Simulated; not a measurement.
# La4O3Se3, PBE: a self-consistent calculation at fixed positions

Program: an electronic-structure code (development build), plane waves with its own PAW datasets. The cell is a crystal's, with a point defect. It was generated, and needn't be a real material.

## Input

Lengths are in Å, energies in eV and positions fractional. Keys for the starting density, mixing and convergence are left out.

```yaml
crystal:
  lattice:
    - [0.030209, 0.013381, 4.001437]
    - [-0.082539, -8.464735, -0.028028]
    - [6.514601, 0.070262, 2.049453]
  atoms:
    - { symbol: La, position: [0.006973, 0.501072, 0.047775] }
    - { symbol: O, position: [0.429139, 0.489543, 0.239853] }
    - { symbol: Se, position: [0.64953, 0.005837, 0.638705] }
    - { symbol: Se, position: [0.633013, 0.647872, 0.711133] }
    - { symbol: Se, position: [0.666861, 0.341954, 0.716555] }
    - { symbol: La, position: [0.327285, 0.769472, 0.359719] }
    - { symbol: La, position: [0.331443, 0.234733, 0.369765] }
    - { symbol: La, position: [0.000636, 0.015727, 0.991993] }
    - { symbol: O, position: [0.928161, 0.751313, 0.183417] }
    - { symbol: O, position: [0.917396, 0.248338, 0.195918] }
kpoints:
  mp_grid: { grid: [5, 2, 3], shift: [0.0, 0.0, 0.5] }
magnetization:
  spin_polarized: false
scf:
  occupations: { method: fermi_dirac }
  lower_state_search: "off"
hamiltonian:
  pseudopotentials: { kind: paw }
  xc: pbe
basis:
  ecutwfc: 420
```

## Result

- Free energy: -43126.5902 eV per cell, -4312.6590 eV per atom (its zero depends on the PAW datasets)
- Energy extrapolated to zero smearing: -43126.5355 eV per cell
- Valence electrons: 110
- k-points at the start of the run: 16
- Spin: not polarised

Electrons near each atom are the smooth valence density's integral over a sphere (radii in Å: La 1.40, O 0.95, Se 1.40). The spheres may overlap, only waves up to 11 Å⁻¹ are summed, and the values aren't ionic charges.

| Atom | Electrons |
|---|---|
| La 1 | 8.37 |
| O 2 | 5.70 |
| Se 3 | 15.08 |
| Se 4 | 15.00 |
| Se 5 | 15.03 |
| La 6 | 8.29 |
| La 7 | 8.36 |
| La 8 | 8.22 |
| O 9 | 5.73 |
| O 10 | 5.75 |

Long-wave Fourier components of the smooth valence density, as its integral over the cell times exp(-iG·r), in electrons:

| h k l | d, Å | Re | Im |
|---|---|---|---|
| 0 1 0 | 8.463 | -5.91 | -2.39 |
| 0 0 1 | 6.498 | -6.01 | 8.40 |
| 0 1 -1 | 5.203 | -7.23 | -1.73 |
| 0 1 1 | 5.106 | -5.69 | 1.99 |
| 0 2 0 | 4.232 | -0.99 | -1.89 |
| 1 0 1 | 3.840 | -6.90 | -24.0 |
| 1 0 0 | 3.808 | -11.8 | 22.4 |
| 0 2 -1 | 3.578 | 5.67 | -11.8 |
| 0 2 1 | 3.515 | 9.40 | 11.5 |
| 1 -1 1 | 3.513 | 6.87 | -4.24 |
| 1 1 1 | 3.481 | 9.42 | -1.21 |
| 1 -1 0 | 3.473 | 2.66 | 1.14 |
| 1 1 0 | 3.472 | 6.86 | -0.94 |
| 0 0 2 | 3.249 | -27.0 | -21.6 |

This state isn't known to be the ground state.
